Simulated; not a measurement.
# BiBa2Sb2, r2SCAN: a self-consistent calculation at fixed positions

Program: an electronic-structure code (development build), plane waves with its own PAW datasets. The cell is a known structure type with other elements put in, at an estimated volume, with no exact symmetry. It was generated, and needn't be a real material.

## Input

Lengths are in Å, energies in eV and positions fractional. Keys for the starting density, mixing and convergence are left out.

```yaml
crystal:
  lattice:
    - [-2.51714728, 3.97539188, 5.12172334]
    - [4.89483632, 0.02620045, -0.08799847]
    - [2.55908712, 3.87958562, -5.02697998]
  atoms:
    - { symbol: Bi, position: [0.994693, 0.019122, 0.005564] }
    - { symbol: Ba, position: [0.702185, 0.23514, 0.275747] }
    - { symbol: Ba, position: [0.285035, 0.809744, 0.715247] }
    - { symbol: Sb, position: [0.67221, 0.484988, 0.723867] }
    - { symbol: Sb, position: [0.292285, 0.505689, 0.284918] }
kpoints:
  mp_grid: { grid: [3, 4, 3], shift: [0.0, 0.5, 0.5] }
magnetization:
  spin_polarized: false
scf:
  occupations: { method: fermi_dirac }
  lower_state_search: "off"
hamiltonian:
  pseudopotentials: { kind: paw }
  xc: r2scan
basis:
  ecutwfc: 500
```

## Result

- Free energy: -37343.0258 eV per cell, -7468.6052 eV per atom (its zero depends on the PAW datasets)
- Energy extrapolated to zero smearing: -37342.9760 eV per cell
- Valence electrons: 65
- k-points at the start of the run: 18
- Spin: not polarised

Electrons near each atom are the smooth valence density's integral over a sphere (radii in Å: Bi 1.40, Ba 1.40, Sb 1.40). The spheres may overlap, only waves up to 11 Å⁻¹ are summed, and the values aren't ionic charges.

| Atom | Electrons |
|---|---|
| Bi 1 | 12.78 |
| Ba 2 | 7.34 |
| Ba 3 | 7.35 |
| Sb 4 | 13.10 |
| Sb 5 | 13.10 |

Long-wave Fourier components of the smooth valence density, as its integral over the cell times exp(-iG·r), in electrons:

| h k l | d, Å | Re | Im |
|---|---|---|---|
| 1 0 0 | 6.263 | -0.72 | -0.80 |
| 0 0 1 | 6.117 | 4.91 | -0.36 |
| 1 0 -1 | 5.027 | 23.7 | 3.98 |
| 1 -1 -1 | 4.463 | -9.66 | -0.09 |
| 0 1 0 | 4.338 | -9.50 | -2.34 |
| 0 1 1 | 4.174 | 5.46 | -0.39 |
| 1 -1 0 | 4.131 | 6.75 | 0.24 |
| 1 0 1 | 3.926 | 1.90 | -0.87 |
| 2 -1 -1 | 3.262 | 24.1 | 5.20 |
| 1 -1 -2 | 3.240 | 16.7 | 2.94 |
| 1 1 0 | 3.183 | 22.8 | -0.24 |
| 2 0 0 | 3.132 | -11.3 | -2.94 |
| 0 1 -1 | 3.126 | 17.0 | -1.67 |
| 2 0 -1 | 3.110 | 3.38 | -1.31 |

This state isn't known to be the ground state.
